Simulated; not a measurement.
# Sr2F2Bi2S4, r2SCAN with spin-orbit coupling: a self-consistent calculation at fixed positions

Program: an electronic-structure code (development build), plane waves with its own PAW datasets. The cell matches entry 4336114 of the Crystallography Open Database, at 1.009 times its volume per atom.

## Input

Lengths are in Å, energies in eV and positions fractional. Keys for the starting density, mixing and convergence are left out.

```yaml
crystal:
  lattice:
    - [4.09159, 0.0, 0.0]
    - [0.0, 4.09159, 0.0]
    - [0.0, 0.0, 13.856639]
  atoms:
    - { symbol: Sr, position: [0.25, 0.25, 0.1025] }
    - { symbol: Sr, position: [0.75, 0.75, 0.8975] }
    - { symbol: F, position: [0.75, 0.25, 0.0] }
    - { symbol: F, position: [0.25, 0.75, 0.0] }
    - { symbol: Bi, position: [0.25, 0.25, 0.6286] }
    - { symbol: Bi, position: [0.75, 0.75, 0.3714] }
    - { symbol: S, position: [0.25, 0.25, 0.379] }
    - { symbol: S, position: [0.75, 0.75, 0.621] }
    - { symbol: S, position: [0.25, 0.25, 0.811] }
    - { symbol: S, position: [0.75, 0.75, 0.189] }
kpoints:
  mp_grid: { grid: [5, 5, 2], shift: [0.0, 0.0, 0.5] }
magnetization:
  noncollinear: true
  spin_orbit: true
scf:
  occupations: { method: fermi_dirac }
hamiltonian:
  pseudopotentials: { kind: paw_fr }
  xc: r2scan
basis:
  ecutwfc: 500
```

## Result

- Free energy: -37111.3187 eV per cell, -3711.1319 eV per atom (its zero depends on the PAW datasets)
- Energy extrapolated to zero smearing: -37111.3166 eV per cell
- Valence electrons: 88
- k-points at the start of the run: 6
- Spin: spinor wavefunctions, with every site's spin moment under 0.01 μB

Electrons near each atom are the smooth valence density's integral over a sphere (radii in Å: Sr 1.40, F 0.96, Bi 1.40, S 1.32). The spheres may overlap, only waves up to 11 Å⁻¹ are summed, and the values aren't ionic charges.

| Atom | Electrons |
|---|---|
| Sr 1 | 8.01 |
| Sr 2 | 8.01 |
| F 3 | 6.76 |
| F 4 | 6.76 |
| Bi 5 | 12.66 |
| Bi 6 | 12.66 |
| S 7 | 5.23 |
| S 8 | 5.23 |
| S 9 | 5.34 |
| S 10 | 5.34 |

Long-wave Fourier components of the smooth valence density, as its integral over the cell times exp(-iG·r), in electrons:

| h k l | d, Å | Re | Im |
|---|---|---|---|
| 0 0 1 | 13.857 | 5.15 | 0.00 |
| 0 0 2 | 6.928 | 9.90 | 0.00 |
| 0 0 3 | 4.619 | 22.0 | 0.00 |
| 0 1 1 | 3.924 | 8.90 | 0.00 |
| 0 1 -1 | 3.924 | -8.90 | 0.00 |
| 1 0 1 | 3.924 | 8.90 | 0.00 |
| 1 0 -1 | 3.924 | -8.90 | 0.00 |
| 0 1 2 | 3.523 | -17.4 | 0.00 |
| 0 1 -2 | 3.523 | 17.4 | 0.00 |
| 1 0 2 | 3.523 | -17.4 | 0.00 |
| 1 0 -2 | 3.523 | 17.4 | 0.00 |
| 0 0 4 | 3.464 | -21.1 | 0.00 |
| 0 1 3 | 3.063 | -4.79 | 0.00 |
| 0 1 -3 | 3.063 | 4.79 | 0.00 |

This state isn't known to be the ground state.
